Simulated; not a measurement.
# Th2Se6Mn2, r2SCAN +U: a self-consistent calculation at fixed positions

Program: an electronic-structure code (development build), plane waves with its own PAW datasets. The cell is strained, with displaced atoms. It was generated, and needn't be a real material.

## Input

Lengths are in Å, energies in eV and positions fractional. Keys for the starting density, mixing and convergence are left out.

```yaml
crystal:
  lattice:
    - [4.337393, -0.024657, -0.171685]
    - [2.207835, -6.10828, 0.15541]
    - [0.395658, 0.350266, -9.048826]
  atoms:
    - { symbol: Th, position: [0.760788, 0.48147, 0.731744] }
    - { symbol: Th, position: [0.231652, 0.538878, 0.242378] }
    - { symbol: Se, position: [0.07058, 0.861642, 0.750287] }
    - { symbol: Se, position: [0.916918, 0.180916, 0.273396] }
    - { symbol: Mn, position: [0.001698, 0.991589, 0.02366] }
    - { symbol: Mn, position: [0.018149, 0.994351, 0.482613] }
    - { symbol: Se, position: [0.378516, 0.284485, 0.945373] }
    - { symbol: Se, position: [0.696106, 0.681151, 0.420368] }
    - { symbol: Se, position: [0.639821, 0.736881, 0.056934] }
    - { symbol: Se, position: [0.391695, 0.287563, 0.54813] }
kpoints:
  mp_grid: { grid: [5, 3, 2], shift: [0.0, 0.0, 0.0] }
magnetization:
  spin_polarized: false
scf:
  occupations: { method: fermi_dirac }
  lower_state_search: "off"
hamiltonian:
  pseudopotentials: { kind: paw }
  xc: r2scan
  hubbard:
    projectors: all-electron-ortho-atomic
    sites: [{ species: Mn, l: d, u_eff: 1.47 }]
basis:
  ecutwfc: 500
```

## Result

- Free energy: -67171.8140 eV per cell, -6717.1814 eV per atom (its zero depends on the PAW datasets)
- Energy extrapolated to zero smearing: -67171.7161 eV per cell
- Valence electrons: 150
- k-points at the start of the run: 16
- Spin: not polarised

Electrons near each atom are the smooth valence density's integral over a sphere (radii in Å: Th 1.40, Se 1.40, Mn 1.40). The spheres may overlap, only waves up to 11 Å⁻¹ are summed, and the values aren't ionic charges.

| Atom | Electrons |
|---|---|
| Th 1 | 8.38 |
| Th 2 | 8.54 |
| Se 3 | 15.07 |
| Se 4 | 15.24 |
| Mn 5 | 14.13 |
| Mn 6 | 14.22 |
| Se 7 | 15.07 |
| Se 8 | 15.28 |
| Se 9 | 15.11 |
| Se 10 | 15.15 |

Eigenvalues of the Hubbard occupation matrices (for one spin):

- Mn 5 3d: 0.15 0.28 0.57 0.93 0.95
- Mn 6 3d: 0.11 0.23 0.76 0.90 0.93

Long-wave Fourier components of the smooth valence density, as its integral over the cell times exp(-iG·r), in electrons:

| h k l | d, Å | Re | Im |
|---|---|---|---|
| 0 0 1 | 9.005 | -2.24 | -6.54 |
| 0 1 0 | 6.082 | 11.6 | -0.39 |
| 0 1 -1 | 5.235 | 4.60 | 3.31 |
| 0 1 1 | 4.865 | 3.03 | 5.19 |
| 0 0 2 | 4.502 | 23.1 | 4.08 |
| 1 1 0 | 4.097 | 16.7 | 2.21 |
| 1 0 0 | 4.053 | 16.0 | 4.34 |
| 1 0 1 | 3.851 | 9.81 | -6.59 |
| 1 1 1 | 3.806 | -18.4 | 3.57 |
| 0 1 -2 | 3.764 | 9.31 | -1.02 |
| 1 1 -1 | 3.657 | 12.6 | 0.57 |
| 1 0 -1 | 3.559 | -19.3 | 1.39 |
| 0 1 2 | 3.489 | 13.5 | -3.63 |
| 1 0 2 | 3.183 | -24.0 | 2.12 |

This state isn't known to be the ground state.
